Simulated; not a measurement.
# PGe, PBE: a self-consistent calculation at fixed positions

Program: an electronic-structure code (development build), plane waves with its own PAW datasets. The cell is a known structure type with other elements put in, at an estimated volume. It was generated, and needn't be a real material.

## Input

Lengths are in Å, energies in eV and positions fractional. Keys for the starting density, mixing and convergence are left out.

```yaml
crystal:
  lattice:
    - [0.0, 3.601929, 0.0]
    - [3.601929, 0.0, 0.0]
    - [1.800964, 1.800964, -2.827247]
  atoms:
    - { symbol: P, position: [0.414, 0.414, 0.172] }
    - { symbol: Ge, position: [0.0, 0.0, 0.0] }
kpoints:
  mp_grid: { grid: [6, 6, 6], shift: [0.0, 0.0, 0.5] }
magnetization:
  spin_polarized: false
scf:
  occupations: { method: fermi_dirac }
  lower_state_search: "off"
hamiltonian:
  pseudopotentials: { kind: paw }
  xc: pbe
basis:
  ecutwfc: 420
```

## Result

- Free energy: -5050.5656 eV per cell, -2525.2828 eV per atom (its zero depends on the PAW datasets)
- Energy extrapolated to zero smearing: -5050.5573 eV per cell
- Valence electrons: 19
- k-points at the start of the run: 28
- Spin: not polarised

Electrons near each atom are the smooth valence density's integral over a sphere (radii in Å: P 1.39, Ge 1.40). The spheres may overlap, only waves up to 11 Å⁻¹ are summed, and the values aren't ionic charges.

| Atom | Electrons |
|---|---|
| P 1 | 4.60 |
| Ge 2 | 12.92 |

Long-wave Fourier components of the smooth valence density, as its integral over the cell times exp(-iG·r), in electrons:

| h k l | d, Å | Re | Im |
|---|---|---|---|
| 0 1 0 | 3.038 | 8.14 | -0.94 |
| 0 1 1 | 3.038 | 8.14 | 0.94 |
| 1 0 0 | 3.038 | 8.14 | -0.94 |
| 1 0 1 | 3.038 | 8.14 | 0.94 |
| 0 0 1 | 2.827 | 10.0 | -1.39 |
| 1 1 1 | 2.547 | 9.83 | 0.00 |
| 1 -1 0 | 2.547 | 9.83 | 0.00 |
| 1 1 2 | 1.892 | 7.02 | -0.13 |
| 1 -1 1 | 1.892 | 7.02 | -0.13 |
| 1 -1 -1 | 1.892 | 7.02 | 0.13 |
| 1 1 0 | 1.892 | 7.02 | 0.13 |
| 0 2 1 | 1.801 | 6.71 | 0.00 |
| 2 0 1 | 1.801 | 6.71 | 0.00 |
| 0 1 2 | 1.670 | 6.19 | -0.13 |

This state isn't known to be the ground state.
